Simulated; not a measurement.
# Cs2TiCl6Na, r2SCAN: a self-consistent calculation at fixed positions

Program: an electronic-structure code (development build), plane waves with its own PAW datasets. The cell is a known structure type with other elements put in, at an estimated volume. It was generated, and needn't be a real material.

## Input

Lengths are in Å, energies in eV and positions fractional. Keys for the starting density, mixing and convergence are left out.

```yaml
crystal:
  lattice:
    - [0.0, 5.21460835, 5.21460835]
    - [5.21460835, 0.0, 5.21460835]
    - [5.21460835, 5.21460835, 0.0]
  atoms:
    - { symbol: Cs, position: [0.75, 0.75, 0.75] }
    - { symbol: Cs, position: [0.25, 0.25, 0.25] }
    - { symbol: Ti, position: [0.5, 0.5, 0.5], spin: 1.0 }
    - { symbol: Cl, position: [0.26496, 0.73504, 0.73504] }
    - { symbol: Cl, position: [0.73504, 0.26496, 0.73504] }
    - { symbol: Cl, position: [0.73504, 0.26496, 0.26496] }
    - { symbol: Cl, position: [0.26496, 0.73504, 0.26496] }
    - { symbol: Cl, position: [0.73504, 0.73504, 0.26496] }
    - { symbol: Cl, position: [0.26496, 0.26496, 0.73504] }
    - { symbol: Na, position: [0.0, 0.0, 0.0] }
kpoints:
  mp_grid: { grid: [3, 3, 3], shift: [0.0, 0.0, 0.0] }
magnetization:
  spin_polarized: true
scf:
  occupations: { method: fermi_dirac }
hamiltonian:
  pseudopotentials: { kind: paw }
  xc: r2scan
basis:
  ecutwfc: 500
```

## Result

- Free energy: -21887.7892 eV per cell, -2188.7789 eV per atom (its zero depends on the PAW datasets)
- Energy extrapolated to zero smearing: -21887.7787 eV per cell
- Valence electrons: 81
- k-points at the start of the run: 14 (the crystal's symmetry wasn't imposed)
- Spin: collinear
- Total spin moment of the cell: about 1.0 μB

Electrons near each atom are the smooth valence density's integral over a sphere (radii in Å: Cs 1.40, Ti 1.40, Cl 1.28, Na 1.40). The spheres may overlap, only waves up to 11 Å⁻¹ are summed, and the values aren't ionic charges. The spin moments are the program's own, from other spheres that don't overlap.

| Atom | Electrons | Spin moment, μB |
|---|---|---|
| Cs 1 | 6.68 | 0.00 |
| Cs 2 | 6.68 | 0.00 |
| Ti 3 | 10.74 | 0.83 |
| Cl 4 | 6.26 | 0.01 |
| Cl 5 | 6.26 | -0.01 |
| Cl 6 | 6.26 | 0.01 |
| Cl 7 | 6.26 | -0.01 |
| Cl 8 | 6.26 | -0.01 |
| Cl 9 | 6.26 | -0.01 |
| Na 10 | 8.26 | 0.00 |

Long-wave Fourier components of the smooth valence density, as its integral over the cell times exp(-iG·r), in electrons:

| h k l | d, Å | Re | Im |
|---|---|---|---|
| 0 0 1 | 6.021 | -5.48 | 0.00 |
| 0 1 0 | 6.021 | -5.48 | 0.00 |
| 1 0 0 | 6.021 | -5.49 | 0.00 |
| 1 1 1 | 6.021 | -5.49 | 0.00 |
| 0 1 1 | 5.215 | 17.0 | 0.00 |
| 1 0 1 | 5.215 | 17.0 | 0.00 |
| 1 1 0 | 5.215 | 17.0 | 0.00 |
| 1 2 1 | 3.687 | 15.0 | 0.00 |
| 2 1 1 | 3.687 | 15.1 | 0.00 |
| 0 1 -1 | 3.687 | 15.0 | 0.00 |
| 1 0 -1 | 3.687 | 15.0 | 0.00 |
| 1 1 2 | 3.687 | 15.0 | 0.00 |
| 1 -1 0 | 3.687 | 15.0 | 0.00 |
| 0 1 2 | 3.144 | 0.07 | 0.00 |

This state isn't known to be the ground state.
